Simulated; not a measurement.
# C5NOH5, B3LYP: a self-consistent calculation at fixed positions

Program: an electronic-structure code (development build), plane waves with its own PAW datasets. The system is an isolated atom, molecule or cluster in a periodic box.

## Input

Lengths are in Å, energies in eV and positions fractional. Keys for the starting density, mixing and convergence are left out.

```yaml
crystal:
  lattice:
    - [13.732676, 0.0, 0.0]
    - [0.0, 14.067885, 0.0]
    - [0.0, 0.0, 14.672927]
  atoms:
    - { symbol: C, position: [0.483402914, 0.59160516, 0.446407862] }
    - { symbol: "N", position: [0.437647883, 0.621261747, 0.513853303] }
    - { symbol: C, position: [0.420112624, 0.570515836, 0.589175593] }
    - { symbol: C, position: [0.451827273, 0.476382826, 0.585006146] }
    - { symbol: C, position: [0.508884021, 0.437969688, 0.510772598] }
    - { symbol: C, position: [0.508954675, 0.4985021, 0.435574593] }
    - { symbol: O, position: [0.553384163, 0.46324031, 0.354326835] }
    - { symbol: H, position: [0.485351811, 0.630434036, 0.384787771] }
    - { symbol: H, position: [0.37858693, 0.591908572, 0.645184012] }
    - { symbol: H, position: [0.442973805, 0.42565586, 0.645673165] }
    - { symbol: H, position: [0.525605069, 0.369565964, 0.506169614] }
    - { symbol: H, position: [0.62141307, 0.453789988, 0.377120321] }
kpoints:
  mp_grid: { grid: [1, 1, 1], shift: [0, 0, 0] }
magnetization:
  spin_polarized: false
scf:
  occupations: { method: fixed }
hamiltonian:
  pseudopotentials: { kind: paw }
  xc: b3lyp
basis:
  ecutwfc: 420
```

## Result

- Free energy: -2293.8439 eV per cell, -191.1537 eV per atom (its zero depends on the PAW datasets)
- Valence electrons: 36
- k-points at the start of the run: 1
- Spin: not polarised

Electrons near each atom are the smooth valence density's integral over a sphere (radii in Å: C 1.06, N 1.02, O 0.95, H 0.66). The spheres may overlap, only waves up to 11 Å⁻¹ are summed, and the values aren't ionic charges.

| Atom | Electrons |
|---|---|
| C 1 | 5.22 |
| N 2 | 5.66 |
| C 3 | 4.88 |
| C 4 | 4.54 |
| C 5 | 4.72 |
| C 6 | 4.89 |
| O 7 | 5.93 |
| H 8 | 0.93 |
| H 9 | 0.93 |
| H 10 | 0.81 |
| H 11 | 1.00 |
| H 12 | 0.97 |

Long-wave Fourier components of the smooth valence density, as its integral over the cell times exp(-iG·r), in electrons:

| h k l | d, Å | Re | Im |
|---|---|---|---|
| 0 0 1 | 14.673 | -29.9 | -2.57 |
| 0 1 0 | 14.068 | -31.4 | 3.66 |
| 1 0 0 | 13.733 | -33.2 | -3.30 |
| 0 1 1 | 10.155 | 24.9 | -1.16 |
| 0 1 -1 | 10.155 | 26.8 | -6.27 |
| 1 0 1 | 10.026 | 31.9 | 6.08 |
| 1 0 -1 | 10.026 | 23.4 | 0.60 |
| 1 1 0 | 9.827 | 32.1 | -0.76 |
| 1 -1 0 | 9.827 | 25.7 | 5.52 |
| 1 1 1 | 8.165 | -29.9 | -1.91 |
| 1 1 -1 | 8.165 | -23.4 | 3.37 |
| 1 -1 1 | 8.165 | -25.8 | -8.42 |
| 1 -1 -1 | 8.165 | -16.6 | -3.03 |
| 0 0 2 | 7.337 | 16.0 | 2.50 |

This state isn't known to be the ground state.
